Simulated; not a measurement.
# Rb2TiCl4, r2SCAN: a self-consistent calculation at fixed positions

Program: an electronic-structure code (development build), plane waves with its own PAW datasets. The cell is a known structure type with other elements put in, at an estimated volume. It was generated, and needn't be a real material.

## Input

Lengths are in Å, energies in eV and positions fractional. Keys for the starting density, mixing and convergence are left out.

```yaml
crystal:
  lattice:
    - [0.0, 5.236059, 0.0]
    - [5.236059, 0.0, 0.0]
    - [2.618029, 2.618029, -8.028725]
  atoms:
    - { symbol: Rb, position: [0.362, 0.362, 0.276] }
    - { symbol: Rb, position: [0.638, 0.638, 0.724] }
    - { symbol: Ti, position: [0.0, 0.0, 0.0], spin: 1.0 }
    - { symbol: Cl, position: [0.6544, 0.1544, 0.6912] }
    - { symbol: Cl, position: [0.1544, 0.6544, 0.6912] }
    - { symbol: Cl, position: [0.3456, 0.8456, 0.3088] }
    - { symbol: Cl, position: [0.8456, 0.3456, 0.3088] }
kpoints:
  mp_grid: { grid: [4, 4, 3], shift: [0.5, 0.5, 0.5] }
magnetization:
  spin_polarized: true
  magnetic_field: -151.02
scf:
  occupations: { method: fermi_dirac }
hamiltonian:
  pseudopotentials: { kind: paw }
  xc: r2scan
basis:
  ecutwfc: 500
```

## Result

- Free energy: -13398.3335 eV per cell, -1914.0476 eV per atom (its zero depends on the PAW datasets)
- Energy extrapolated to zero smearing: -13398.3189 eV per cell
- Valence electrons: 58
- k-points at the start of the run: 16
- Spin: collinear
- Total spin moment of the cell: about -2.0 μB

Electrons near each atom are the smooth valence density's integral over a sphere (radii in Å: Rb 1.40, Ti 1.40, Cl 1.28). The spheres may overlap, only waves up to 11 Å⁻¹ are summed, and the values aren't ionic charges. The spin moments are the program's own, from other spheres that don't overlap.

| Atom | Electrons | Spin moment, μB |
|---|---|---|
| Rb 1 | 7.71 | 0.00 |
| Rb 2 | 7.71 | 0.00 |
| Ti 3 | 10.13 | -2.03 |
| Cl 4 | 6.25 | 0.04 |
| Cl 5 | 6.25 | 0.04 |
| Cl 6 | 6.25 | 0.04 |
| Cl 7 | 6.25 | 0.04 |

Long-wave Fourier components of the smooth valence density, as its integral over the cell times exp(-iG·r), in electrons:

| h k l | d, Å | Re | Im |
|---|---|---|---|
| 0 0 1 | 8.029 | -1.36 | 0.00 |
| 0 1 0 | 4.978 | 0.91 | 0.00 |
| 0 1 1 | 4.978 | 0.91 | 0.00 |
| 1 0 0 | 4.978 | 0.91 | 0.00 |
| 1 0 1 | 4.978 | 0.91 | 0.00 |
| 0 0 2 | 4.014 | -17.1 | 0.00 |
| 0 1 2 | 3.743 | 17.4 | 0.00 |
| 0 1 -1 | 3.743 | 17.4 | 0.00 |
| 1 0 2 | 3.743 | 17.4 | 0.00 |
| 1 0 -1 | 3.743 | 17.4 | 0.00 |
| 1 1 1 | 3.703 | 0.52 | 0.00 |
| 1 -1 0 | 3.703 | 0.52 | 0.00 |
| 1 -1 1 | 3.362 | 12.0 | 0.00 |
| 1 -1 -1 | 3.362 | 12.0 | 0.00 |

This state isn't known to be the ground state.
